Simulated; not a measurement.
# Hf6Si6Ni4, PBE: a self-consistent calculation at fixed positions

Program: an electronic-structure code (development build), plane waves with its own PAW datasets. The cell is disordered. It was generated, and needn't be a real material.

## Input

Lengths are in Å, energies in eV and positions fractional. Keys for the starting density, mixing and convergence are left out.

```yaml
crystal:
  lattice:
    - [7.151486, -0.276437, -0.115603]
    - [-1.146382, 6.353609, 0.273172]
    - [0.258278, 1.020899, 6.16042]
  atoms:
    - { symbol: Hf, position: [0.535123, 0.87673, 0.608289] }
    - { symbol: Hf, position: [0.039714, 0.487234, 0.304391] }
    - { symbol: Si, position: [0.481627, 0.723402, 0.131977] }
    - { symbol: Si, position: [0.236662, 0.553549, 0.642749] }
    - { symbol: Si, position: [0.897194, 0.161517, 0.638375] }
    - { symbol: Si, position: [0.309217, 0.468552, 0.98967] }
    - { symbol: Si, position: [0.733534, 0.884818, 0.264769] }
    - { symbol: Si, position: [0.521068, 0.250638, 0.707832] }
    - { symbol: Ni, position: [0.770575, 0.825974, 0.924974] }
    - { symbol: Ni, position: [0.619236, 0.506324, 0.388333] }
    - { symbol: Ni, position: [0.846574, 0.489927, 0.932534] }
    - { symbol: Ni, position: [0.652095, 0.217017, 0.212291] }
    - { symbol: Hf, position: [0.011525, 0.157839, 0.034941] }
    - { symbol: Hf, position: [0.290197, 0.166437, 0.391619] }
    - { symbol: Hf, position: [0.955412, 0.794044, 0.562684] }
    - { symbol: Hf, position: [0.209053, 0.842015, 0.921487] }
kpoints:
  mp_grid: { grid: [3, 3, 3], shift: [0.0, 0.5, 0.0] }
magnetization:
  spin_polarized: false
scf:
  occupations: { method: fermi_dirac }
  lower_state_search: "off"
hamiltonian:
  pseudopotentials: { kind: paw }
  xc: pbe
basis:
  ecutwfc: 420
```

## Result

- Free energy: -121498.7923 eV per cell, -7593.6745 eV per atom (its zero depends on the PAW datasets)
- Energy extrapolated to zero smearing: -121498.5699 eV per cell
- Valence electrons: 252
- k-points at the start of the run: 14
- Spin: not polarised

Electrons near each atom are the smooth valence density's integral over a sphere (radii in Å: Hf 1.40, Si 1.40, Ni 1.38). The spheres may overlap, only waves up to 11 Å⁻¹ are summed, and the values aren't ionic charges.

| Atom | Electrons |
|---|---|
| Hf 1 | 24.19 |
| Hf 2 | 24.16 |
| Si 3 | 3.95 |
| Si 4 | 3.59 |
| Si 5 | 3.42 |
| Si 6 | 3.86 |
| Si 7 | 4.20 |
| Si 8 | 3.25 |
| Ni 9 | 18.06 |
| Ni 10 | 17.83 |
| Ni 11 | 17.61 |
| Ni 12 | 17.64 |
| Hf 13 | 24.27 |
| Hf 14 | 24.00 |
| Hf 15 | 24.22 |
| Hf 16 | 24.18 |

Long-wave Fourier components of the smooth valence density, as the integral over the cell of the density times exp(-iG·r), in electrons:

| h k l | d, Å | Re | Im |
|---|---|---|---|
| 1 0 0 | 6.975 | 31.3 | 13.4 |
| 0 1 0 | 6.177 | 12.2 | 14.6 |
| 0 0 1 | 6.117 | -0.76 | -17.1 |
| 1 -1 0 | 5.244 | -2.98 | -22.1 |
| 0 1 1 | 4.872 | -52.0 | 22.5 |
| 1 0 1 | 4.752 | 30.0 | 6.10 |
| 1 0 -1 | 4.460 | 37.5 | 8.74 |
| 1 -1 -1 | 4.253 | -8.71 | 12.0 |
| 1 1 0 | 4.183 | -25.5 | -16.0 |
| 0 1 -1 | 3.961 | 61.2 | -35.6 |
| 1 1 1 | 3.777 | 36.5 | -19.7 |
| 1 -1 1 | 3.756 | -16.3 | 18.2 |
| 2 0 0 | 3.487 | 11.9 | -19.1 |
| 2 -1 0 | 3.378 | -3.36 | 1.75 |

This state isn't known to be the ground state. Spin polarisation was switched off, and a magnetic state may lie much lower.
